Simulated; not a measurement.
# Tm3SiMn3Sb2, PBE: a self-consistent calculation at fixed positions

Program: an electronic-structure code (development build), plane waves with its own PAW datasets. The cell is a known structure type with other elements put in, then strained and with its atoms displaced. It was generated, and needn't be a real material.

## Input

Lengths are in Å, energies in eV and positions fractional. Keys for the starting density, mixing and convergence are left out.

```yaml
crystal:
  lattice:
    - [3.801542, 6.173683, -0.090793]
    - [-3.305722, 5.887421, -0.027665]
    - [-0.038465, -0.041671, 4.333212]
  atoms:
    - { symbol: Tm, position: [0.55804, 0.46995, 0.471671] }
    - { symbol: Tm, position: [0.43316, 0.99068, 0.549026] }
    - { symbol: Tm, position: [0.99454, 0.574205, 0.519343] }
    - { symbol: Si, position: [0.017751, 0.994486, 0.499448] }
    - { symbol: Mn, position: [0.238606, 0.75414, 0.041158] }
    - { symbol: Mn, position: [0.748455, 0.024911, 0.031931] }
    - { symbol: Mn, position: [0.015939, 0.209518, 0.983789] }
    - { symbol: Sb, position: [0.327298, 0.324641, 0.99194] }
    - { symbol: Sb, position: [0.671868, 0.67803, 0.964717] }
kpoints:
  mp_grid: { grid: [3, 3, 4], shift: [0.0, 0.0, 0.5] }
magnetization:
  spin_polarized: false
scf:
  occupations: { method: fermi_dirac }
  lower_state_search: "off"
hamiltonian:
  pseudopotentials: { kind: paw }
  xc: pbe
basis:
  ecutwfc: 420
```

## Result

- Free energy: -64035.5099 eV per cell, -7115.0567 eV per atom (its zero depends on the PAW datasets)
- Energy extrapolated to zero smearing: -64034.7963 eV per cell
- Valence electrons: 148
- k-points at the start of the run: 18
- Spin: not polarised

Electrons near each atom are the smooth valence density's integral over a sphere (radii in Å: Tm 1.40, Si 1.40, Mn 1.40, Sb 1.40). The spheres may overlap, only waves up to 11 Å⁻¹ are summed, and the values aren't ionic charges.

| Atom | Electrons |
|---|---|
| Tm 1 | 20.98 |
| Tm 2 | 21.08 |
| Tm 3 | 20.94 |
| Si 4 | 3.20 |
| Mn 5 | 14.32 |
| Mn 6 | 14.25 |
| Mn 7 | 14.34 |
| Sb 8 | 13.42 |
| Sb 9 | 13.46 |

Long-wave Fourier components of the smooth valence density, as its integral over the cell times exp(-iG·r), in electrons:

| h k l | d, Å | Re | Im |
|---|---|---|---|
| 1 0 0 | 6.336 | -12.3 | -2.07 |
| 1 1 0 | 6.015 | -11.1 | -3.97 |
| 0 1 0 | 5.902 | -9.24 | 5.09 |
| 0 0 1 | 4.332 | 2.05 | 3.33 |
| 2 1 0 | 3.618 | -7.60 | 7.49 |
| 1 0 -1 | 3.618 | 13.7 | -0.79 |
| 1 1 -1 | 3.546 | 8.62 | 18.4 |
| 1 -1 0 | 3.544 | -4.05 | -2.53 |
| 1 0 1 | 3.536 | 15.8 | -1.13 |
| 0 1 1 | 3.500 | 19.6 | -4.22 |
| 1 1 1 | 3.485 | 20.5 | -10.1 |
| 0 1 -1 | 3.484 | 18.8 | -10.4 |
| 1 2 0 | 3.375 | -7.23 | -4.97 |
| 2 0 0 | 3.168 | 19.1 | -1.88 |

This state isn't known to be the ground state.
